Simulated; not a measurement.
# Nd4Pd4P4, a composed functional: a self-consistent calculation at fixed positions

Program: an electronic-structure code (development build), plane waves with its own PAW datasets. The cell is a slab in vacuum. It was generated, and needn't be a real material.

## Input

Lengths are in Å, energies in eV and positions fractional. Keys for the starting density, mixing and convergence are left out.

```yaml
crystal:
  lattice:
    - [7.540846, 0.0, 0.0]
    - [0.023949, 7.843705, 0.0]
    - [0.0, 0.0, 19.47956979]
  atoms:
    - { symbol: Nd, position: [0.235451, 0.512779, 0.43942792] }
    - { symbol: Nd, position: [0.751317, 0.480035, 0.55407356] }
    - { symbol: Nd, position: [0.243532, 0.960965, 0.44839027] }
    - { symbol: Nd, position: [0.770754, 0.021686, 0.56364539] }
    - { symbol: Pd, position: [0.922703, 0.731138, 0.45153255] }
    - { symbol: Pd, position: [0.42993, 0.74164, 0.54319496] }
    - { symbol: Pd, position: [0.584373, 0.254025, 0.44721317] }
    - { symbol: Pd, position: [0.10031, 0.256794, 0.55434176] }
    - { symbol: P, position: [0.585183, 0.740911, 0.43635461] }
    - { symbol: P, position: [0.067656, 0.741831, 0.54685122] }
    - { symbol: P, position: [0.894172, 0.247596, 0.44023132] }
    - { symbol: P, position: [0.454565, 0.230851, 0.54756031] }
kpoints:
  mp_grid: { grid: [3, 3, 1], shift: [0.5, 0.5, 0.0] }
magnetization:
  spin_polarized: false
scf:
  occupations: { method: fermi_dirac }
  lower_state_search: "off"
hamiltonian:
  pseudopotentials: { kind: paw }
  xc:
    exchange: { pbe: { weight: 1.0, kappa: 1.0, mu: 0.2513 } }
    correlation: pbe
efield:
  axis: 3
  dipole_correction: true
  amplitude: 0.124
basis:
  ecutwfc: 420
```

## Result

- Free energy: -60529.6119 eV per cell, -5044.1343 eV per atom (its zero depends on the PAW datasets)
- Energy extrapolated to zero smearing: -60528.3440 eV per cell
- Valence electrons: 148
- k-points at the start of the run: 5
- Spin: not polarised

Electrons near each atom are the smooth valence density's integral over a sphere (radii in Å: Nd 1.40, Pd 1.40, P 1.39). The spheres may overlap, only waves up to 11 Å⁻¹ are summed, and the values aren't ionic charges.

| Atom | Electrons |
|---|---|
| Nd 1 | 11.48 |
| Nd 2 | 11.49 |
| Nd 3 | 11.50 |
| Nd 4 | 11.47 |
| Pd 5 | 17.48 |
| Pd 6 | 17.26 |
| Pd 7 | 17.46 |
| Pd 8 | 17.12 |
| P 9 | 4.37 |
| P 10 | 4.72 |
| P 11 | 4.39 |
| P 12 | 4.63 |

Long-wave Fourier components of the smooth valence density, as its integral over the cell times exp(-iG·r), in electrons:

| h k l | d, Å | Re | Im |
|---|---|---|---|
| 0 0 1 | 19.480 | -137 | -0.88 |
| 0 0 2 | 9.740 | 109 | 1.37 |
| 0 1 0 | 7.844 | -4.24 | 0.64 |
| 1 0 0 | 7.541 | 1.47 | 1.09 |
| 0 1 1 | 7.276 | 7.20 | 0.68 |
| 0 1 -1 | 7.276 | 0.82 | -2.84 |
| 1 0 1 | 7.032 | -4.33 | 0.24 |
| 1 0 -1 | 7.032 | 2.01 | -1.64 |
| 0 0 3 | 6.493 | -68.9 | -1.34 |
| 0 1 2 | 6.109 | -8.90 | -0.57 |
| 0 1 -2 | 6.109 | 2.18 | 5.13 |
| 1 0 2 | 5.963 | 5.54 | -1.70 |
| 1 0 -2 | 5.963 | -4.88 | 1.13 |
| 1 1 0 | 5.444 | 4.51 | 0.89 |

This state isn't known to be the ground state.
